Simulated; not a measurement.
# RbBr, r2SCAN50: a self-consistent calculation at fixed positions

Program: an electronic-structure code (development build), plane waves with its own PAW datasets. The cell is a known structure type with other elements put in, then strained and with its atoms displaced. It was generated, and needn't be a real material.

## Input

Lengths are in Å, energies in eV and positions fractional. Keys for the starting density, mixing and convergence are left out.

```yaml
crystal:
  lattice:
    - [0.052735, 3.62977, 3.563712]
    - [3.652441, 0.006771, 3.609676]
    - [3.650174, 3.673468, 0.009037]
  atoms:
    - { symbol: Rb, position: [0.988582, 0.014751, 0.002312] }
    - { symbol: Br, position: [0.524294, 0.497468, 0.484936] }
kpoints:
  mp_grid: { grid: [3, 3, 3], shift: [0, 0, 0] }
magnetization:
  spin_polarized: false
scf:
  occupations: { method: fermi_dirac }
hamiltonian:
  pseudopotentials: { kind: paw }
  xc: r2scan50
basis:
  ecutwfc: 500
```

## Result

The hybrid ran on the mesh above. Its free energy and density were then corrected to a 5×4×4 mesh, by adding the change that an r2SCAN run showed between the two meshes.

- Free energy: -6073.3154 eV per cell, -3036.6577 eV per atom (its zero depends on the PAW datasets)
- Valence electrons: 16
- k-points at the start of the run: 14
- Spin: not polarised

Electrons near each atom are the smooth valence density's integral over a sphere (radii in Å: Rb 1.40, Br 1.40). The spheres may overlap, only waves up to 11 Å⁻¹ are summed, and the values aren't ionic charges.

| Atom | Electrons |
|---|---|
| Rb 1 | 7.44 |
| Br 2 | 6.10 |

Long-wave Fourier components of the smooth valence density, as its integral over the cell times exp(-iG·r), in electrons:

| h k l | d, Å | Re | Im |
|---|---|---|---|
| 1 1 1 | 4.204 | 1.14 | -0.01 |
| 0 1 0 | 4.194 | 1.11 | -0.61 |
| 0 0 1 | 4.189 | 1.16 | -0.52 |
| 1 0 0 | 4.123 | 1.19 | 1.11 |
| 1 0 1 | 3.648 | 9.12 | 0.06 |
| 0 1 1 | 3.624 | 9.01 | -0.11 |
| 1 1 0 | 3.582 | 8.91 | -0.64 |
| 1 1 2 | 2.589 | 5.37 | -0.06 |
| 0 1 -1 | 2.569 | 5.27 | -0.41 |
| 1 2 1 | 2.567 | 5.25 | -0.47 |
| 1 -1 0 | 2.553 | 5.14 | 0.21 |
| 2 1 1 | 2.543 | 5.13 | -0.26 |
| 1 0 -1 | 2.528 | 5.03 | -0.19 |
| 1 0 2 | 2.206 | 1.27 | 0.06 |

This state isn't known to be the ground state.
